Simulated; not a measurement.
# KO2Cr, r2SCAN: a self-consistent calculation at fixed positions

Program: an electronic-structure code (development build), plane waves with its own PAW datasets. The cell matches entry 1534559 of the Crystallography Open Database, at 0.992 times its volume per atom.

## Input

Lengths are in Å, energies in eV and positions fractional. Keys for the starting density, mixing and convergence are left out.

```yaml
crystal:
  lattice:
    - [1.51807166, 0.87646268, 5.94820753]
    - [-1.51807166, 0.87646268, 5.94820753]
    - [0.0, -1.75292536, 5.94820753]
  atoms:
    - { symbol: K, position: [0.0, 0.0, 0.0] }
    - { symbol: O, position: [0.2241, 0.2241, 0.2241] }
    - { symbol: O, position: [0.7759, 0.7759, 0.7759] }
    - { symbol: Cr, position: [0.5, 0.5, 0.5] }
kpoints:
  mp_grid: { grid: [7, 7, 7], shift: [0.5, 0.5, 0.5] }
magnetization:
  spin_polarized: false
scf:
  occupations: { method: fermi_dirac }
  lower_state_search: "off"
hamiltonian:
  pseudopotentials: { kind: paw }
  xc: r2scan
basis:
  ecutwfc: 500
```

## Result

- Free energy: -6063.4946 eV per cell, -1515.8737 eV per atom (its zero depends on the PAW datasets)
- Energy extrapolated to zero smearing: -6063.4169 eV per cell
- Valence electrons: 35
- k-points at the start of the run: 44
- Spin: not polarised

Electrons near each atom are the smooth valence density's integral over a sphere (radii in Å: K 1.40, O 0.95, Cr 1.40). The spheres may overlap, only waves up to 11 Å⁻¹ are summed, and the values aren't ionic charges.

| Atom | Electrons |
|---|---|
| K 1 | 7.99 |
| O 2 | 5.73 |
| O 3 | 5.73 |
| Cr 4 | 13.86 |

Long-wave Fourier components of the smooth valence density, as its integral over the cell times exp(-iG·r), in electrons:

| h k l | d, Å | Re | Im |
|---|---|---|---|
| 1 1 1 | 5.948 | -10.2 | 0.00 |
| 2 2 2 | 2.974 | 9.01 | 0.00 |
| 0 0 1 | 2.601 | -2.74 | 0.00 |
| 0 1 0 | 2.601 | -2.74 | 0.00 |
| 1 0 0 | 2.601 | -2.74 | 0.00 |
| 1 1 0 | 2.522 | 4.92 | 0.00 |
| 0 1 1 | 2.522 | 4.92 | 0.00 |
| 1 0 1 | 2.522 | 4.92 | 0.00 |
| 1 1 2 | 2.265 | 16.8 | 0.00 |
| 1 2 1 | 2.265 | 16.8 | 0.00 |
| 2 1 1 | 2.265 | 16.8 | 0.00 |
| 2 2 1 | 2.117 | 0.94 | 0.00 |
| 1 2 2 | 2.117 | 0.94 | 0.00 |
| 2 1 2 | 2.117 | 0.94 | 0.00 |

This state isn't known to be the ground state.
